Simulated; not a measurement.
# O6Ge6Li, a composed functional: a self-consistent calculation at fixed positions

Program: an electronic-structure code (development build), plane waves with its own PAW datasets. The cell is a known structure type with other elements put in, at an estimated volume, with no exact symmetry. It was generated, and needn't be a real material.

## Input

Lengths are in Å, energies in eV and positions fractional. Keys for the starting density, mixing and convergence are left out.

```yaml
crystal:
  lattice:
    - [4.75575595, 0.0087467, -0.00225423]
    - [-2.37030359, 4.17889188, 0.02215189]
    - [-0.00345139, 0.0371705, 7.29385336]
  atoms:
    - { symbol: O, position: [0.480556, 0.980407, 0.277942] }
    - { symbol: O, position: [0.47156, 0.494891, 0.281322] }
    - { symbol: O, position: [0.982978, 0.455668, 0.237363] }
    - { symbol: O, position: [0.999924, 0.518081, 0.743841] }
    - { symbol: O, position: [0.503918, 0.458664, 0.750645] }
    - { symbol: O, position: [0.500973, 0.005495, 0.734592] }
    - { symbol: Ge, position: [0.985763, 0.006661, 0.360787] }
    - { symbol: Ge, position: [0.983463, 0.006447, 0.661377] }
    - { symbol: Ge, position: [0.344678, 0.650337, 0.479672] }
    - { symbol: Ge, position: [0.673651, 0.358157, 0.488664] }
    - { symbol: Li, position: [0.008042, 0.014098, 0.002048] }
    - { symbol: Ge, position: [0.319327, 0.644178, 0.005026] }
    - { symbol: Ge, position: [0.743954, 0.346474, 0.971034] }
kpoints:
  mp_grid: { grid: [4, 4, 3], shift: [0.0, 0.5, 0.5] }
magnetization:
  spin_polarized: false
scf:
  occupations: { method: fermi_dirac }
  lower_state_search: "off"
hamiltonian:
  pseudopotentials: { kind: paw }
  xc: { exchange: { pbe: 0.33, b88: 0.67 }, correlation: lyp }
basis:
  ecutwfc: 420
```

## Result

- Free energy: -29410.0054 eV per cell, -2262.3081 eV per atom (its zero depends on the PAW datasets)
- Energy extrapolated to zero smearing: -29409.8710 eV per cell
- Valence electrons: 123
- k-points at the start of the run: 24
- Spin: not polarised

Electrons near each atom are the smooth valence density's integral over a sphere (radii in Å: O 0.95, Ge 1.40, Li 1.40). The spheres may overlap, only waves up to 11 Å⁻¹ are summed, and the values aren't ionic charges.

| Atom | Electrons |
|---|---|
| O 1 | 5.60 |
| O 2 | 5.70 |
| O 3 | 5.60 |
| O 4 | 5.61 |
| O 5 | 5.55 |
| O 6 | 5.52 |
| Ge 7 | 13.05 |
| Ge 8 | 13.00 |
| Ge 9 | 13.43 |
| Ge 10 | 13.09 |
| Li 11 | 2.86 |
| Ge 12 | 12.85 |
| Ge 13 | 13.15 |

Long-wave Fourier components of the smooth valence density, as its integral over the cell times exp(-iG·r), in electrons:

| h k l | d, Å | Re | Im |
|---|---|---|---|
| 0 0 1 | 7.294 | -14.9 | 0.58 |
| 0 1 0 | 4.183 | -12.3 | -3.00 |
| 1 0 0 | 4.141 | -2.34 | 2.92 |
| 1 -1 0 | 4.128 | -8.47 | 6.16 |
| 0 0 2 | 3.647 | 7.68 | 9.62 |
| 0 1 1 | 3.645 | -8.32 | 0.75 |
| 0 1 -1 | 3.613 | -12.8 | -1.63 |
| 1 0 1 | 3.607 | -5.90 | 0.99 |
| 1 -1 -1 | 3.602 | -20.6 | 1.30 |
| 1 0 -1 | 3.595 | 1.81 | -2.57 |
| 1 -1 1 | 3.583 | -10.0 | 1.38 |
| 0 1 2 | 2.763 | -15.4 | -1.08 |
| 1 0 2 | 2.743 | -11.8 | -3.25 |
| 1 -1 -2 | 2.741 | -14.4 | 3.75 |

This state isn't known to be the ground state.
